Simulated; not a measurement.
# Ga2F6, r2SCAN: a self-consistent calculation at fixed positions

Program: an electronic-structure code (development build), plane waves with its own PAW datasets. The cell is strained, with displaced atoms. It was generated, and needn't be a real material.

## Input

Lengths are in Å, energies in eV and positions fractional. Keys for the starting density, mixing and convergence are left out.

```yaml
crystal:
  lattice:
    - [4.993171, -0.003825, 0.002955]
    - [-2.499898, 4.33248, -0.010925]
    - [-2.495137, 1.43601, 4.278037]
  atoms:
    - { symbol: Ga, position: [0.958082, 0.980326, 0.031262] }
    - { symbol: Ga, position: [0.476804, 0.449268, 0.527357] }
    - { symbol: F, position: [0.137066, 0.676525, 0.267584] }
    - { symbol: F, position: [0.37525, 0.319645, 0.23086] }
    - { symbol: F, position: [0.738292, 0.845925, 0.271941] }
    - { symbol: F, position: [0.835383, 0.321905, 0.738312] }
    - { symbol: F, position: [0.6217, 0.768165, 0.757889] }
    - { symbol: F, position: [0.282074, 0.147368, 0.780892] }
kpoints:
  mp_grid: { grid: [5, 5, 4], shift: [0.0, 0.0, 0.0] }
magnetization:
  spin_polarized: false
scf:
  occupations: { method: fermi_dirac }
  lower_state_search: "off"
hamiltonian:
  pseudopotentials: { kind: paw }
  xc: r2scan
basis:
  ecutwfc: 500
```

## Result

- Free energy: -12443.3329 eV per cell, -1555.4166 eV per atom (its zero depends on the PAW datasets)
- Energy extrapolated to zero smearing: -12443.3329 eV per cell
- Valence electrons: 68
- k-points at the start of the run: 51
- Spin: not polarised

Electrons near each atom are the smooth valence density's integral over a sphere (radii in Å: Ga 1.40, F 0.96). The spheres may overlap, only waves up to 11 Å⁻¹ are summed, and the values aren't ionic charges.

| Atom | Electrons |
|---|---|
| Ga 1 | 13.85 |
| Ga 2 | 13.97 |
| F 3 | 6.82 |
| F 4 | 6.85 |
| F 5 | 6.86 |
| F 6 | 6.85 |
| F 7 | 6.80 |
| F 8 | 6.87 |

Long-wave Fourier components of the smooth valence density, as its integral over the cell times exp(-iG·r), in electrons:

| h k l | d, Å | Re | Im |
|---|---|---|---|
| 0 0 1 | 4.283 | 0.22 | -0.24 |
| 0 1 0 | 4.109 | 0.29 | -1.21 |
| 1 -1 -1 | 4.098 | 2.27 | 5.00 |
| 1 0 0 | 4.096 | -3.63 | 1.82 |
| 1 -1 0 | 3.595 | 25.0 | 0.69 |
| 1 0 -1 | 3.588 | 22.4 | 6.85 |
| 0 1 1 | 3.583 | 28.4 | 2.01 |
| 0 1 -1 | 2.585 | 7.88 | 1.89 |
| 1 0 1 | 2.577 | 9.86 | -2.84 |
| 1 -1 -2 | 2.575 | 10.3 | 3.37 |
| 1 -2 -1 | 2.501 | 0.91 | -5.89 |
| 1 1 0 | 2.498 | 5.22 | 9.09 |
| 2 -1 -1 | 2.497 | 2.81 | 4.66 |
| 1 -1 1 | 2.213 | 1.43 | -0.90 |

This state isn't known to be the ground state.
